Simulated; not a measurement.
# SnO4, r2SCAN: a self-consistent calculation at fixed positions

Program: an electronic-structure code (development build), plane waves with its own PAW datasets. The system is an isolated atom, molecule or cluster in a periodic box.

## Input

Lengths are in Å, energies in eV and positions fractional. Keys for the starting density, mixing and convergence are left out.

```yaml
crystal:
  lattice:
    - [12.885145, 0.0, 0.0]
    - [0.0, 12.995354, 0.0]
    - [0.0, 0.0, 12.764181]
  atoms:
    - { symbol: Sn, position: [0.519359437, 0.498800592, 0.534736274] }
    - { symbol: O, position: [0.607718182, 0.388955012, 0.540260922] }
    - { symbol: O, position: [0.392281818, 0.466122135, 0.593270293] }
    - { symbol: O, position: [0.497690696, 0.537191486, 0.395999415] }
    - { symbol: O, position: [0.574232816, 0.611044988, 0.604000585] }
kpoints:
  mp_grid: { grid: [1, 1, 1], shift: [0.0, 0.0, 0.0] }
magnetization:
  spin_polarized: false
scf:
  occupations: { method: fermi_dirac, width: 0.0336 }
  lower_state_search: "off"
hamiltonian:
  pseudopotentials: { kind: paw }
  xc: r2scan
basis:
  ecutwfc: 500
```

## Result

- Free energy: -8295.1300 eV per cell, -1659.0260 eV per atom (its zero depends on the PAW datasets)
- Energy extrapolated to zero smearing: -8295.0030 eV per cell
- Valence electrons: 38
- k-points at the start of the run: 1
- Spin: not polarised

Electrons near each atom are the smooth valence density's integral over a sphere (radii in Å: Sn 1.40, O 0.95). The spheres may overlap, only waves up to 11 Å⁻¹ are summed, and the values aren't ionic charges.

| Atom | Electrons |
|---|---|
| Sn 1 | 13.61 |
| O 2 | 5.47 |
| O 3 | 5.44 |
| O 4 | 5.43 |
| O 5 | 5.45 |

Long-wave Fourier components of the smooth valence density, as its integral over the cell times exp(-iG·r), in electrons:

| h k l | d, Å | Re | Im |
|---|---|---|---|
| 0 1 0 | 12.995 | -33.9 | 0.03 |
| 1 0 0 | 12.885 | -33.6 | 4.20 |
| 0 0 1 | 12.764 | -33.0 | 7.64 |
| 1 1 0 | 9.150 | 30.1 | -3.42 |
| 1 -1 0 | 9.150 | 30.3 | -1.91 |
| 0 1 1 | 9.106 | 29.7 | -5.56 |
| 0 1 -1 | 9.106 | 29.3 | 7.00 |
| 1 0 1 | 9.068 | 28.4 | -10.0 |
| 1 0 -1 | 9.068 | 30.1 | 1.95 |
| 1 1 1 | 7.437 | -26.4 | 6.67 |
| 1 1 -1 | 7.437 | -26.9 | -1.29 |
| 1 -1 1 | 7.437 | -25.6 | 8.41 |
| 1 -1 -1 | 7.437 | -26.4 | -3.09 |
| 0 2 0 | 6.498 | 23.9 | -0.04 |

This state isn't known to be the ground state.
